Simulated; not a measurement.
# Te6Mo6Ag, BLYP: a self-consistent calculation at fixed positions

Program: an electronic-structure code (development build), plane waves with its own PAW datasets. The cell is disordered. It was generated, and needn't be a real material.

## Input

Lengths are in Å, energies in eV and positions fractional. Keys for the starting density, mixing and convergence are left out.

```yaml
crystal:
  lattice:
    - [7.552769, 0.015609, -0.477038]
    - [-0.353409, 7.286007, 1.681135]
    - [0.590285, 0.27567, 6.260538]
  atoms:
    - { symbol: Te, position: [0.274542, 0.780277, 0.946671] }
    - { symbol: Te, position: [0.938271, 0.022343, 0.814193] }
    - { symbol: Mo, position: [0.166102, 0.656769, 0.548483] }
    - { symbol: Mo, position: [0.457333, 0.074933, 0.126122] }
    - { symbol: Ag, position: [0.522609, 0.664317, 0.301515] }
    - { symbol: Mo, position: [0.170355, 0.366593, 0.104403] }
    - { symbol: Mo, position: [0.291622, 0.123308, 0.564512] }
    - { symbol: Te, position: [0.924554, 0.032307, 0.315376] }
    - { symbol: Te, position: [0.682101, 0.301152, 0.419085] }
    - { symbol: Te, position: [0.4598, 0.420286, 0.751204] }
    - { symbol: Te, position: [0.790858, 0.320388, 0.96452] }
    - { symbol: Mo, position: [0.912057, 0.659542, 0.167247] }
    - { symbol: Mo, position: [0.770009, 0.703085, 0.666649] }
kpoints:
  mp_grid: { grid: [3, 3, 3], shift: [0.0, 0.5, 0.0] }
magnetization:
  spin_polarized: false
scf:
  occupations: { method: fermi_dirac }
  lower_state_search: "off"
hamiltonian:
  pseudopotentials: { kind: paw }
  xc: blyp
basis:
  ecutwfc: 420
```

## Result

- Free energy: -79387.9189 eV per cell, -6106.7630 eV per atom (its zero depends on the PAW datasets)
- Energy extrapolated to zero smearing: -79387.5937 eV per cell
- Valence electrons: 199
- k-points at the start of the run: 14
- Spin: not polarised

Electrons near each atom are the smooth valence density's integral over a sphere (radii in Å: Te 1.40, Mo 1.40, Ag 1.40). The spheres may overlap, only waves up to 11 Å⁻¹ are summed, and the values aren't ionic charges.

| Atom | Electrons |
|---|---|
| Te 1 | 14.10 |
| Te 2 | 14.12 |
| Mo 3 | 12.16 |
| Mo 4 | 12.23 |
| Ag 5 | 18.04 |
| Mo 6 | 12.24 |
| Mo 7 | 12.21 |
| Te 8 | 14.11 |
| Te 9 | 14.12 |
| Te 10 | 14.18 |
| Te 11 | 14.20 |
| Mo 12 | 12.25 |
| Mo 13 | 12.27 |

Long-wave Fourier components of the smooth valence density, as its integral over the cell times exp(-iG·r), in electrons:

| h k l | d, Å | Re | Im |
|---|---|---|---|
| 1 0 0 | 7.546 | -0.46 | 5.45 |
| 0 1 0 | 7.207 | -6.86 | 0.06 |
| 0 0 1 | 6.068 | 4.34 | -9.06 |
| 1 -1 0 | 5.404 | 8.86 | -9.67 |
| 0 1 1 | 5.397 | 2.95 | -5.98 |
| 1 1 0 | 5.039 | 27.9 | 1.19 |
| 1 0 1 | 4.844 | 16.8 | -0.74 |
| 1 0 -1 | 4.621 | 1.12 | -8.51 |
| 1 -1 -1 | 4.409 | -31.6 | -4.08 |
| 1 1 1 | 4.370 | -13.6 | 8.10 |
| 0 1 -1 | 4.135 | -0.73 | -4.43 |
| 2 0 0 | 3.773 | -4.06 | 22.8 |
| 1 -1 1 | 3.743 | -7.77 | 17.2 |
| 0 2 0 | 3.604 | -16.5 | -20.8 |

This state isn't known to be the ground state.
